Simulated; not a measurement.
# Ru4Ti4, a composed functional: a self-consistent calculation at fixed positions

Program: an electronic-structure code (development build), plane waves with its own PAW datasets. The cell is strained, with displaced atoms. It was generated, and needn't be a real material.

## Input

Lengths are in Å, energies in eV and positions fractional. Keys for the starting density, mixing and convergence are left out.

```yaml
crystal:
  lattice:
    - [3.035495, -0.004003, -3.03795]
    - [0.002985, 6.080183, 0.010991]
    - [3.035822, 0.006988, 3.038277]
  atoms:
    - { symbol: Ru, position: [0.027508, 0.035676, 0.003396] }
    - { symbol: Ru, position: [0.008669, 0.484094, 0.004002] }
    - { symbol: Ru, position: [0.491347, 0.004503, 0.524214] }
    - { symbol: Ru, position: [0.542459, 0.507334, 0.508915] }
    - { symbol: Ti, position: [0.966166, 0.263744, 0.517406] }
    - { symbol: Ti, position: [0.002564, 0.739387, 0.520202] }
    - { symbol: Ti, position: [0.49987, 0.246119, 0.978114] }
    - { symbol: Ti, position: [0.474933, 0.743248, 0.978255] }
kpoints:
  mp_grid: { grid: [4, 3, 4], shift: [0.5, 0.5, 0.5] }
magnetization:
  spin_polarized: false
scf:
  occupations: { method: fermi_dirac, width: 0.0145 }
  lower_state_search: "off"
hamiltonian:
  pseudopotentials: { kind: paw }
  xc:
    exchange: { pbe: { weight: 1.0, kappa: 0.769, mu: 0.2021 } }
    correlation: pbe
basis:
  ecutwfc: 420
```

## Result

- Free energy: -33444.1311 eV per cell, -4180.5164 eV per atom (its zero depends on the PAW datasets)
- Energy extrapolated to zero smearing: -33444.1298 eV per cell
- Valence electrons: 112
- k-points at the start of the run: 24
- Spin: not polarised

Electrons near each atom are the smooth valence density's integral over a sphere (radii in Å: Ru 1.40, Ti 1.40). The spheres may overlap, only waves up to 11 Å⁻¹ are summed, and the values aren't ionic charges.

| Atom | Electrons |
|---|---|
| Ru 1 | 15.45 |
| Ru 2 | 15.51 |
| Ru 3 | 15.40 |
| Ru 4 | 15.54 |
| Ti 5 | 11.59 |
| Ti 6 | 11.29 |
| Ti 7 | 11.56 |
| Ti 8 | 11.31 |

Long-wave Fourier components of the smooth valence density, as its integral over the cell times exp(-iG·r), in electrons:

| h k l | d, Å | Re | Im |
|---|---|---|---|
| 0 1 0 | 6.080 | -2.03 | -4.28 |
| 0 0 1 | 4.295 | 0.12 | 6.73 |
| 1 0 0 | 4.295 | 0.17 | 0.13 |
| 0 1 1 | 3.513 | 0.80 | -2.82 |
| 1 -1 0 | 3.511 | -4.37 | -1.47 |
| 1 1 0 | 3.505 | 0.66 | -8.24 |
| 0 1 -1 | 3.503 | 1.19 | -4.68 |
| 0 2 0 | 3.040 | 8.57 | -4.49 |
| 1 0 -1 | 3.038 | 9.60 | -4.16 |
| 1 0 1 | 3.036 | 9.36 | -9.70 |
| 1 -1 -1 | 2.722 | 1.37 | 5.89 |
| 1 1 1 | 2.717 | 0.27 | -1.32 |
| 1 -1 1 | 2.715 | 2.21 | 3.38 |
| 1 1 -1 | 2.714 | 0.33 | -0.10 |

This state isn't known to be the ground state.
